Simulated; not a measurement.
# Ca4C8Se, PBE: a self-consistent calculation at fixed positions

Program: an electronic-structure code (development build), plane waves with its own PAW datasets. The cell is a crystal's, with a point defect. It was generated, and needn't be a real material.

## Input

Lengths are in Å, energies in eV and positions fractional. Keys for the starting density, mixing and convergence are left out.

```yaml
crystal:
  lattice:
    - [6.125904, -0.034255, 0.03526]
    - [-0.034255, 6.08388, 0.069944]
    - [0.03526, 0.069944, 6.103491]
  atoms:
    - { symbol: Ca, position: [0.261679, 0.234857, 0.241876] }
    - { symbol: Ca, position: [0.746141, 0.759684, 0.257524] }
    - { symbol: Ca, position: [0.23901, 0.776095, 0.731313] }
    - { symbol: Ca, position: [0.727985, 0.262976, 0.761682] }
    - { symbol: C, position: [0.894496, 0.906455, 0.912906] }
    - { symbol: C, position: [0.106051, 0.095238, 0.903569] }
    - { symbol: C, position: [0.900649, 0.095517, 0.102489] }
    - { symbol: C, position: [0.11169, 0.892568, 0.089868] }
    - { symbol: C, position: [0.608733, 0.581858, 0.561958] }
    - { symbol: C, position: [0.396915, 0.417774, 0.604605] }
    - { symbol: C, position: [0.602947, 0.393578, 0.393155] }
    - { symbol: C, position: [0.38704, 0.615234, 0.39768] }
    - { symbol: Se, position: [0.250249, 0.693391, 0.186103] }
kpoints:
  mp_grid: { grid: [3, 3, 3], shift: [0.5, 0.5, 0.5] }
magnetization:
  spin_polarized: false
scf:
  occupations: { method: fermi_dirac, width: 0.0601 }
  lower_state_search: "off"
hamiltonian:
  pseudopotentials: { kind: paw }
  xc: pbe
basis:
  ecutwfc: 420
```

## Result

- Free energy: -14727.2789 eV per cell, -1132.8676 eV per atom (its zero depends on the PAW datasets)
- Energy extrapolated to zero smearing: -14727.2669 eV per cell
- Valence electrons: 88
- k-points at the start of the run: 14
- Spin: not polarised

Electrons near each atom are the smooth valence density's integral over a sphere (radii in Å: Ca 1.40, C 1.06, Se 1.40). The spheres may overlap, only waves up to 11 Å⁻¹ are summed, and the values aren't ionic charges.

| Atom | Electrons |
|---|---|
| Ca 1 | 8.59 |
| Ca 2 | 8.69 |
| Ca 3 | 8.62 |
| Ca 4 | 8.52 |
| C 5 | 3.90 |
| C 6 | 3.88 |
| C 7 | 3.83 |
| C 8 | 4.57 |
| C 9 | 4.10 |
| C 10 | 3.83 |
| C 11 | 3.84 |
| C 12 | 4.42 |
| Se 13 | 16.67 |

Long-wave Fourier components of the smooth valence density, as its integral over the cell times exp(-iG·r), in electrons:

| h k l | d, Å | Re | Im |
|---|---|---|---|
| 1 0 0 | 6.125 | -1.38 | -14.6 |
| 0 0 1 | 6.102 | 5.32 | -14.2 |
| 0 1 0 | 6.082 | -3.05 | 13.6 |
| 0 1 1 | 4.358 | 26.6 | 6.56 |
| 1 0 1 | 4.348 | 4.77 | -4.27 |
| 1 -1 0 | 4.341 | 3.57 | 0.67 |
| 1 0 -1 | 4.298 | 27.1 | -5.51 |
| 1 1 0 | 4.292 | 28.5 | 4.35 |
| 0 1 -1 | 4.259 | 3.18 | -1.17 |
| 1 1 1 | 3.551 | 7.63 | 12.5 |
| 1 -1 -1 | 3.551 | -10.0 | 11.7 |
| 1 -1 1 | 3.524 | 2.42 | -8.43 |
| 1 1 -1 | 3.471 | 0.14 | -8.07 |
| 2 0 0 | 3.063 | -29.8 | -1.88 |

This state isn't known to be the ground state.
